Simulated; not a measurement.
# F6ScVK2, revPBE: a self-consistent calculation at fixed positions

Program: an electronic-structure code (development build), plane waves with its own PAW datasets. The cell is a known structure type with other elements put in, then strained and with its atoms displaced. It was generated, and needn't be a real material.

## Input

Lengths are in Å, energies in eV and positions fractional. Keys for the starting density, mixing and convergence are left out.

```yaml
crystal:
  lattice:
    - [-0.017143, 4.43838, 4.458118]
    - [4.416831, 0.005498, 4.435477]
    - [4.415794, 4.414701, 0.006535]
  atoms:
    - { symbol: F, position: [0.811688, 0.224382, 0.189198] }
    - { symbol: F, position: [0.238907, 0.768097, 0.195513] }
    - { symbol: F, position: [0.223885, 0.784751, 0.773047] }
    - { symbol: F, position: [0.775439, 0.253538, 0.718847] }
    - { symbol: F, position: [0.239267, 0.225822, 0.772808] }
    - { symbol: F, position: [0.811424, 0.790118, 0.175331] }
    - { symbol: Sc, position: [0.510311, 0.546048, 0.477289] }
    - { symbol: V, position: [0.960309, 0.055794, 0.003015] }
    - { symbol: K, position: [0.229506, 0.261641, 0.274742] }
    - { symbol: K, position: [0.796745, 0.667275, 0.755467] }
kpoints:
  mp_grid: { grid: [4, 4, 4], shift: [0.0, 0.0, 0.5] }
magnetization:
  spin_polarized: false
scf:
  occupations: { method: fermi_dirac }
  lower_state_search: "off"
hamiltonian:
  pseudopotentials: { kind: paw }
  xc: revpbe
basis:
  ecutwfc: 420
```

## Result

- Free energy: -13001.6586 eV per cell, -1300.1659 eV per atom (its zero depends on the PAW datasets)
- Energy extrapolated to zero smearing: -13001.4339 eV per cell
- Valence electrons: 84
- k-points at the start of the run: 32
- Spin: not polarised

Electrons near each atom are the smooth valence density's integral over a sphere (radii in Å: F 0.96, Sc 1.40, V 1.40, K 1.40). The spheres may overlap, only waves up to 11 Å⁻¹ are summed, and the values aren't ionic charges.

| Atom | Electrons |
|---|---|
| F 1 | 6.91 |
| F 2 | 6.68 |
| F 3 | 6.68 |
| F 4 | 6.70 |
| F 5 | 6.70 |
| F 6 | 6.73 |
| Sc 7 | 9.38 |
| V 8 | 13.80 |
| K 9 | 7.81 |
| K 10 | 7.84 |

Long-wave Fourier components of the smooth valence density, as its integral over the cell times exp(-iG·r), in electrons:

| h k l | d, Å | Re | Im |
|---|---|---|---|
| 1 0 0 | 5.141 | 12.6 | 1.84 |
| 1 1 1 | 5.114 | 10.0 | 0.84 |
| 0 1 0 | 5.106 | 3.51 | -2.24 |
| 0 0 1 | 5.104 | 9.53 | 0.11 |
| 1 1 0 | 4.443 | 18.6 | -6.50 |
| 0 1 1 | 4.425 | 19.1 | -3.45 |
| 1 0 1 | 4.424 | 18.4 | 2.61 |
| 2 1 1 | 3.145 | 15.2 | -1.62 |
| 1 0 -1 | 3.141 | 17.0 | 2.84 |
| 1 -1 0 | 3.135 | 12.2 | 2.94 |
| 1 2 1 | 3.130 | 12.5 | -1.99 |
| 0 1 -1 | 3.125 | 14.6 | 1.77 |
| 1 1 2 | 3.122 | 16.1 | -6.42 |
| 2 1 0 | 2.686 | 0.65 | 4.50 |

This state isn't known to be the ground state.
